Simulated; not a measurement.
# Ba2FeSiO6, r2SCAN +U: a self-consistent calculation at fixed positions

Program: an electronic-structure code (development build), plane waves with its own PAW datasets. The cell is a known structure type with other elements put in, at an estimated volume. It was generated, and needn't be a real material.

## Input

Lengths are in Å, energies in eV and positions fractional. Keys for the starting density, mixing and convergence are left out.

```yaml
crystal:
  lattice:
    - [0.0, 4.121837, 4.121837]
    - [4.121837, 0.0, 4.121837]
    - [4.121837, 4.121837, 0.0]
  atoms:
    - { symbol: Ba, position: [0.25, 0.25, 0.25] }
    - { symbol: Ba, position: [0.75, 0.75, 0.75] }
    - { symbol: Fe, position: [0.5, 0.5, 0.5], spin: 5.2 }
    - { symbol: Si, position: [0.0, 0.0, 0.0] }
    - { symbol: O, position: [0.741, 0.259, 0.259] }
    - { symbol: O, position: [0.259, 0.741, 0.259] }
    - { symbol: O, position: [0.259, 0.741, 0.741] }
    - { symbol: O, position: [0.741, 0.259, 0.741] }
    - { symbol: O, position: [0.259, 0.259, 0.741] }
    - { symbol: O, position: [0.741, 0.741, 0.259] }
kpoints:
  mp_grid: { grid: [4, 4, 4], shift: [0.0, 0.0, 0.0] }
magnetization:
  spin_polarized: true
scf:
  occupations: { method: fermi_dirac, width: 0.0315 }
hamiltonian:
  pseudopotentials: { kind: paw }
  xc: r2scan
  hubbard:
    projectors: all-electron-ortho-atomic
    sites:
      - { species: Fe, l: d, u_eff: 4.87 }
      - { species: O, l: p, u_eff: 0.0 }
    v: [{ species: [Fe, O], l: [d, p], v: 1.5, r_cut: 2.384 }]
basis:
  ecutwfc: 500
```

## Result

- Free energy: -20469.8084 eV per cell, -2046.9808 eV per atom (its zero depends on the PAW datasets)
- Energy extrapolated to zero smearing: -20469.8026 eV per cell
- Valence electrons: 76
- k-points at the start of the run: 8
- Spin: collinear
- Total spin moment of the cell: about 4.0 μB

Electrons near each atom are the smooth valence density's integral over a sphere (radii in Å: Ba 1.40, Fe 1.40, Si 1.40, O 0.95). The spheres may overlap, only waves up to 11 Å⁻¹ are summed, and the values aren't ionic charges. The spin moments are the program's own, from other spheres that don't overlap.

| Atom | Electrons | Spin moment, μB |
|---|---|---|
| Ba 1 | 7.36 | 0.00 |
| Ba 2 | 7.36 | 0.00 |
| Fe 3 | 15.86 | 3.72 |
| Si 4 | 3.04 | 0.09 |
| O 5 | 5.62 | -0.04 |
| O 6 | 5.62 | -0.04 |
| O 7 | 5.62 | -0.04 |
| O 8 | 5.62 | -0.04 |
| O 9 | 5.62 | -0.04 |
| O 10 | 5.62 | -0.04 |

Long-wave Fourier components of the smooth valence density, as its integral over the cell times exp(-iG·r), in electrons:

| h k l | d, Å | Re | Im |
|---|---|---|---|
| 0 0 1 | 4.760 | -13.2 | 0.00 |
| 0 1 0 | 4.760 | -13.2 | 0.00 |
| 1 0 0 | 4.760 | -13.2 | 0.00 |
| 1 1 1 | 4.760 | -13.2 | 0.00 |
| 0 1 1 | 4.122 | 14.1 | 0.00 |
| 1 0 1 | 4.122 | 14.1 | 0.00 |
| 1 1 0 | 4.122 | 14.1 | 0.00 |
| 0 1 -1 | 2.915 | 9.29 | 0.00 |
| 1 0 -1 | 2.915 | 9.29 | 0.00 |
| 1 1 2 | 2.915 | 9.29 | 0.00 |
| 1 2 1 | 2.915 | 9.29 | 0.00 |
| 1 -1 0 | 2.915 | 9.29 | 0.00 |
| 2 1 1 | 2.915 | 9.29 | 0.00 |
| 1 1 -1 | 2.486 | -9.08 | 0.00 |

This state isn't known to be the ground state.
